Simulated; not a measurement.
# Ga9Ru3Ce3, a composed functional: a self-consistent calculation at fixed positions

Program: an electronic-structure code (development build), plane waves with its own PAW datasets. The cell is a known structure type with other elements put in, then strained and with its atoms displaced. It was generated, and needn't be a real material.

## Input

Lengths are in Å, energies in eV and positions fractional. Keys for the starting density, mixing and convergence are left out.

```yaml
crystal:
  lattice:
    - [6.270375, 0.030699, 0.025604]
    - [0.030699, 6.374327, -0.143855]
    - [0.025604, -0.143855, 6.400644]
  atoms:
    - { symbol: Ga, position: [0.49885, 0.502101, 0.516899] }
    - { symbol: Ga, position: [0.20062, 0.187602, 0.220067] }
    - { symbol: Ga, position: [0.780719, 0.203262, 0.204648] }
    - { symbol: Ga, position: [0.795928, 0.798927, 0.236349] }
    - { symbol: Ga, position: [0.198493, 0.778447, 0.182868] }
    - { symbol: Ga, position: [0.205691, 0.784472, 0.784023] }
    - { symbol: Ga, position: [0.823599, 0.806001, 0.779387] }
    - { symbol: Ga, position: [0.784855, 0.203515, 0.761764] }
    - { symbol: Ga, position: [0.22409, 0.213223, 0.807311] }
    - { symbol: Ru, position: [0.494053, 0.001597, 0.988299] }
    - { symbol: Ru, position: [0.001761, 0.489885, 0.996192] }
    - { symbol: Ru, position: [0.010135, 0.995887, 0.506141] }
    - { symbol: Ce, position: [0.014613, 0.508468, 0.508226] }
    - { symbol: Ce, position: [0.477936, 0.013048, 0.503546] }
    - { symbol: Ce, position: [0.480533, 0.487334, 0.982024] }
kpoints:
  mp_grid: { grid: [3, 3, 3], shift: [0.5, 0.5, 0.5] }
magnetization:
  spin_polarized: false
scf:
  occupations: { method: gaussian, width: 0.0261 }
  lower_state_search: "off"
hamiltonian:
  pseudopotentials: { kind: paw }
  xc: { exchange: r2scan, correlation: pbesol }
basis:
  ecutwfc: 500
```

## Result

- Free energy: -71660.1205 eV per cell, -4777.3414 eV per atom (its zero depends on the PAW datasets)
- Energy extrapolated to zero smearing: -71660.1192 eV per cell
- Valence electrons: 201
- k-points at the start of the run: 14
- Spin: not polarised

Electrons near each atom are the smooth valence density's integral over a sphere (radii in Å: Ga 1.40, Ru 1.40, Ce 1.40). The spheres may overlap, only waves up to 11 Å⁻¹ are summed, and the values aren't ionic charges.

| Atom | Electrons |
|---|---|
| Ga 1 | 11.98 |
| Ga 2 | 12.44 |
| Ga 3 | 12.27 |
| Ga 4 | 12.30 |
| Ga 5 | 12.48 |
| Ga 6 | 12.56 |
| Ga 7 | 12.41 |
| Ga 8 | 12.40 |
| Ga 9 | 12.59 |
| Ru 10 | 15.33 |
| Ru 11 | 15.31 |
| Ru 12 | 15.50 |
| Ce 13 | 9.47 |
| Ce 14 | 9.52 |
| Ce 15 | 9.50 |

Long-wave Fourier components of the smooth valence density, as its integral over the cell times exp(-iG·r), in electrons:

| h k l | d, Å | Re | Im |
|---|---|---|---|
| 0 0 1 | 6.396 | 14.0 | 5.51 |
| 0 1 0 | 6.369 | 19.2 | -1.11 |
| 1 0 0 | 6.270 | 18.9 | -5.49 |
| 0 1 -1 | 4.618 | -4.84 | 0.13 |
| 1 0 1 | 4.496 | -2.84 | -6.31 |
| 1 1 0 | 4.491 | -1.12 | 7.60 |
| 1 0 -1 | 4.459 | -5.56 | -2.84 |
| 1 -1 0 | 4.446 | -4.10 | -4.22 |
| 0 1 1 | 4.415 | -4.14 | -3.51 |
| 1 1 -1 | 3.721 | -19.5 | -1.55 |
| 1 -1 1 | 3.716 | -25.5 | -0.18 |
| 1 1 1 | 3.631 | -26.5 | 2.68 |
| 1 -1 -1 | 3.588 | -27.4 | 1.43 |
| 0 0 2 | 3.198 | -11.4 | -2.69 |

This state isn't known to be the ground state.
